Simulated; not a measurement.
# Cu2F4, r2SCAN +U: a self-consistent calculation at fixed positions

Program: an electronic-structure code (development build), plane waves with its own PAW datasets. The cell is a known structure type with other elements put in, at an estimated volume. It was generated, and needn't be a real material.

## Input

Lengths are in Å, energies in eV and positions fractional. Keys for the starting density, mixing and convergence are left out.

```yaml
crystal:
  lattice:
    - [4.82215439, 0.0, 0.0]
    - [0.0, 4.82215439, 0.0]
    - [0.0, 0.0, 3.16985127]
  atoms:
    - { symbol: Cu, position: [0.0, 0.0, 0.0], spin: 1.0 }
    - { symbol: Cu, position: [0.5, 0.5, 0.5], spin: -1.0 }
    - { symbol: F, position: [0.304, 0.304, 0.0] }
    - { symbol: F, position: [0.696, 0.696, 0.0] }
    - { symbol: F, position: [0.804, 0.196, 0.5] }
    - { symbol: F, position: [0.196, 0.804, 0.5] }
kpoints:
  mp_grid: { grid: [4, 4, 6], shift: [0.0, 0.0, 0.5] }
magnetization:
  spin_polarized: true
scf:
  occupations: { method: fermi_dirac, width: 0.0256 }
hamiltonian:
  pseudopotentials: { kind: paw }
  xc: r2scan
  hubbard:
    projectors: all-electron-ortho-atomic
    sites: [{ species: Cu, l: d, u_eff: 3.23 }]
basis:
  ecutwfc: 500
```

## Result

- Free energy: -16499.4854 eV per cell, -2749.9142 eV per atom (its zero depends on the PAW datasets)
- Energy extrapolated to zero smearing: -16499.4854 eV per cell
- Valence electrons: 66
- k-points at the start of the run: 21
- Spin: collinear
- Total spin moment of the cell: about 0.0 μB

Electrons near each atom are the smooth valence density's integral over a sphere (radii in Å: Cu 1.40, F 0.96). The spheres may overlap, only waves up to 11 Å⁻¹ are summed, and the values aren't ionic charges. The spin moments are the program's own, from other spheres that don't overlap.

| Atom | Electrons | Spin moment, μB |
|---|---|---|
| Cu 1 | 18.33 | 0.84 |
| Cu 2 | 18.33 | -0.84 |
| F 3 | 6.75 | 0.03 |
| F 4 | 6.75 | 0.03 |
| F 5 | 6.75 | -0.03 |
| F 6 | 6.75 | -0.03 |

Long-wave Fourier components of the smooth valence density, as its integral over the cell times exp(-iG·r), in electrons:

| h k l | d, Å | Re | Im |
|---|---|---|---|
| 1 1 0 | 3.410 | 32.6 | 0.00 |
| 1 -1 0 | 3.410 | 32.6 | 0.00 |
| 0 1 1 | 2.649 | 20.3 | 0.00 |
| 0 1 -1 | 2.649 | 20.3 | 0.00 |
| 1 0 1 | 2.649 | 20.3 | 0.00 |
| 1 0 -1 | 2.649 | 20.3 | 0.00 |
| 0 2 0 | 2.411 | 11.0 | 0.00 |
| 2 0 0 | 2.411 | 11.0 | 0.00 |
| 1 1 1 | 2.322 | -16.4 | 0.00 |
| 1 1 -1 | 2.322 | -16.4 | 0.00 |
| 1 -1 1 | 2.322 | 16.4 | 0.00 |
| 1 -1 -1 | 2.322 | 16.4 | 0.00 |
| 1 2 0 | 2.156 | 10.4 | 0.00 |
| 1 -2 0 | 2.156 | -10.4 | 0.00 |

This state isn't known to be the ground state.
